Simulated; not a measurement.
# SiCs2F6, PBE: a self-consistent calculation at fixed positions

Program: an electronic-structure code (development build), plane waves with its own PAW datasets. The cell is a slab in vacuum. It was generated, and needn't be a real material.

## Input

Lengths are in Å, energies in eV and positions fractional. Keys for the starting density, mixing and convergence are left out.

```yaml
crystal:
  lattice:
    - [6.33641, 0.0, 0.0]
    - [0.381334, -9.093955, 0.0]
    - [0.0, 0.0, 11.416138]
  atoms:
    - { symbol: Si, position: [0.106973, 0.084363, 0.062245] }
    - { symbol: Cs, position: [0.585945, 0.359092, 0.062538] }
    - { symbol: Cs, position: [0.599974, 0.848376, 0.052365] }
    - { symbol: F, position: [0.325083, 0.092161, 0.180664] }
    - { symbol: F, position: [0.10694, 0.308317, 0.055015] }
    - { symbol: F, position: [0.42227, 0.591456, 0.211637] }
    - { symbol: F, position: [0.087479, 0.891128, 0.06403] }
    - { symbol: F, position: [0.853903, 0.580324, 0.232106] }
    - { symbol: F, position: [0.907202, 0.09556, 0.161259] }
kpoints:
  mp_grid: { grid: [3, 2, 1], shift: [0.5, 0.0, 0.0] }
magnetization:
  spin_polarized: false
scf:
  occupations: { method: fermi_dirac }
  lower_state_search: "off"
hamiltonian:
  pseudopotentials: { kind: paw }
  xc: pbe
basis:
  ecutwfc: 420
```

## Result

- Free energy: -16828.9855 eV per cell, -1869.8873 eV per atom (its zero depends on the PAW datasets)
- Energy extrapolated to zero smearing: -16828.8082 eV per cell
- Valence electrons: 64
- k-points at the start of the run: 4
- Spin: not polarised

Electrons near each atom are the smooth valence density's integral over a sphere (radii in Å: Si 1.40, Cs 1.40, F 0.96). The spheres may overlap, only waves up to 11 Å⁻¹ are summed, and the values aren't ionic charges.

| Atom | Electrons |
|---|---|
| Si 1 | 4.38 |
| Cs 2 | 6.67 |
| Cs 3 | 6.67 |
| F 4 | 6.63 |
| F 5 | 6.59 |
| F 6 | 6.49 |
| F 7 | 6.69 |
| F 8 | 6.44 |
| F 9 | 6.73 |

Long-wave Fourier components of the smooth valence density, as its integral over the cell times exp(-iG·r), in electrons:

| h k l | d, Å | Re | Im |
|---|---|---|---|
| 0 0 1 | 11.416 | 40.1 | -38.4 |
| 0 1 0 | 9.094 | 4.58 | -3.94 |
| 0 1 1 | 7.113 | 6.98 | -5.45 |
| 0 1 -1 | 7.113 | 8.79 | -5.37 |
| 1 0 0 | 6.331 | 2.79 | -2.30 |
| 0 0 2 | 5.708 | 1.31 | -34.7 |
| 1 0 1 | 5.537 | 1.93 | -4.12 |
| 1 0 -1 | 5.537 | 3.93 | -1.62 |
| 1 1 0 | 5.301 | 2.96 | -11.1 |
| 1 -1 0 | 5.097 | 12.6 | -1.38 |
| 0 1 2 | 4.835 | 2.05 | -12.4 |
| 0 1 -2 | 4.835 | 13.2 | 3.53 |
| 1 1 1 | 4.808 | -4.41 | -7.80 |
| 1 1 -1 | 4.808 | 10.5 | -3.88 |

This state isn't known to be the ground state.
